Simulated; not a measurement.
# BaTiO3, HSE06: a self-consistent calculation at fixed positions

Program: an electronic-structure code (development build), plane waves with its own PAW datasets. The cell is strained, with displaced atoms. It was generated, and needn't be a real material.

## Input

Lengths are in Å, energies in eV and positions fractional. Keys for the starting density, mixing and convergence are left out.

```yaml
crystal:
  lattice:
    - [4.038045, 0.037385, 0.033863]
    - [0.037385, 3.97148, 0.036071]
    - [0.034139, 0.036365, 4.137004]
  atoms:
    - { symbol: Ba, position: [0.996108, 0.000444, 0.946063], spin: 0.0 }
    - { symbol: Ti, position: [0.486324, 0.498361, 0.501156], spin: 1.0 }
    - { symbol: O, position: [0.48563, 0.487506, 0.010078], spin: 0.0 }
    - { symbol: O, position: [0.480161, 0.990407, 0.480615], spin: 0.0 }
    - { symbol: O, position: [0.998886, 0.500997, 0.481392], spin: 0.0 }
kpoints:
  mp_grid: { grid: [3, 3, 3], shift: [0, 0, 0] }
magnetization:
  spin_polarized: true
scf:
  occupations: { method: fermi_dirac }
hamiltonian:
  pseudopotentials: { kind: paw }
  xc: hse06
basis:
  ecutwfc: 420
```

## Result

The hybrid ran on the mesh above. Its free energy and density were then corrected to a 5×5×4 mesh, by adding the change that a PBE run showed between the two meshes.

- Free energy: -10163.0832 eV per cell, -2032.6166 eV per atom (its zero depends on the PAW datasets)
- Valence electrons: 40
- k-points at the start of the run: 14
- Spin: collinear, with every site's spin moment under 0.01 μB

Electrons near each atom are the smooth valence density's integral over a sphere (radii in Å: Ba 1.40, Ti 1.40, O 0.95). The spheres may overlap, only waves up to 11 Å⁻¹ are summed, and the values aren't ionic charges.

| Atom | Electrons |
|---|---|
| Ba 1 | 7.41 |
| Ti 2 | 11.44 |
| O 3 | 5.71 |
| O 4 | 5.74 |
| O 5 | 5.73 |

Long-wave Fourier components of the smooth valence density, as its integral over the cell times exp(-iG·r), in electrons:

| h k l | d, Å | Re | Im |
|---|---|---|---|
| 0 0 1 | 4.136 | -8.72 | 0.28 |
| 1 0 0 | 4.037 | -8.39 | -1.70 |
| 0 1 0 | 3.970 | -8.47 | -0.15 |
| 1 0 1 | 2.913 | 5.33 | 2.13 |
| 0 1 1 | 2.890 | 5.46 | 0.69 |
| 1 0 -1 | 2.866 | 5.42 | -0.51 |
| 1 1 0 | 2.857 | 5.47 | 0.65 |
| 0 1 -1 | 2.839 | 5.29 | -1.82 |
| 1 -1 0 | 2.805 | 5.33 | 0.32 |
| 1 1 1 | 2.378 | 7.19 | 2.15 |
| 1 1 -1 | 2.325 | 7.03 | -0.49 |
| 1 -1 -1 | 2.323 | 7.10 | -1.34 |
| 1 -1 1 | 2.320 | 6.99 | 1.21 |
| 0 0 2 | 2.068 | 15.2 | 1.72 |

This state isn't known to be the ground state. A hybrid can settle in a wrong state on a partly filled d or f shell, so these values are doubtful.
